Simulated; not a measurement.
# O2, PBE: a self-consistent calculation at fixed positions

Program: an electronic-structure code (development build), plane waves with its own PAW datasets. The system is an isolated atom, molecule or cluster in a periodic box.

## Input

Lengths are in Å, energies in eV and positions fractional. Keys for the starting density, mixing and convergence are left out.

```yaml
crystal:
  lattice:
    - [11.148946, 0.0, 0.0]
    - [0.0, 13.087985, 0.0]
    - [0.0, 0.0, 9.944491]
  atoms:
    - { symbol: O, position: [0.9608, 0.441459, 0.903761] }
    - { symbol: O, position: [0.964224, 0.528233, 0.81905] }
kpoints:
  mp_grid: { grid: [1, 1, 1], shift: [0.0, 0.0, 0.0] }
magnetization:
  spin_polarized: false
scf:
  occupations: { method: fermi_dirac }
  lower_state_search: "off"
hamiltonian:
  pseudopotentials: { kind: paw }
  xc: pbe
basis:
  ecutwfc: 420
```

## Result

- Free energy: -1128.2090 eV per cell, -564.1045 eV per atom (its zero depends on the PAW datasets)
- Energy extrapolated to zero smearing: -1128.0704 eV per cell
- Valence electrons: 12
- k-points at the start of the run: 1
- Spin: not polarised

Electrons near each atom are the smooth valence density's integral over a sphere (radii in Å: O 0.95). The spheres may overlap, only waves up to 11 Å⁻¹ are summed, and the values aren't ionic charges.

| Atom | Electrons |
|---|---|
| O 1 | 5.39 |
| O 2 | 5.39 |

Long-wave Fourier components of the smooth valence density, as its integral over the cell times exp(-iG·r), in electrons:

| h k l | d, Å | Re | Im |
|---|---|---|---|
| 0 1 0 | 13.088 | -11.3 | -1.08 |
| 1 0 0 | 11.149 | 11.3 | 2.72 |
| 0 0 1 | 9.944 | 7.20 | 8.54 |
| 1 1 0 | 8.487 | -10.4 | -3.56 |
| 1 -1 0 | 8.487 | -10.9 | -1.54 |
| 0 1 1 | 7.918 | -6.45 | -9.33 |
| 0 1 -1 | 7.918 | -6.96 | 6.82 |
| 1 0 1 | 7.421 | 4.88 | 9.74 |
| 1 0 -1 | 7.421 | 8.72 | -6.43 |
| 0 2 0 | 6.544 | 9.30 | 1.79 |
| 1 1 1 | 6.456 | -3.98 | -10.3 |
| 1 1 -1 | 6.456 | -8.08 | 4.84 |
| 1 -1 1 | 6.456 | -5.07 | -8.08 |
| 1 -1 -1 | 6.456 | -8.22 | 7.36 |

This state isn't known to be the ground state.
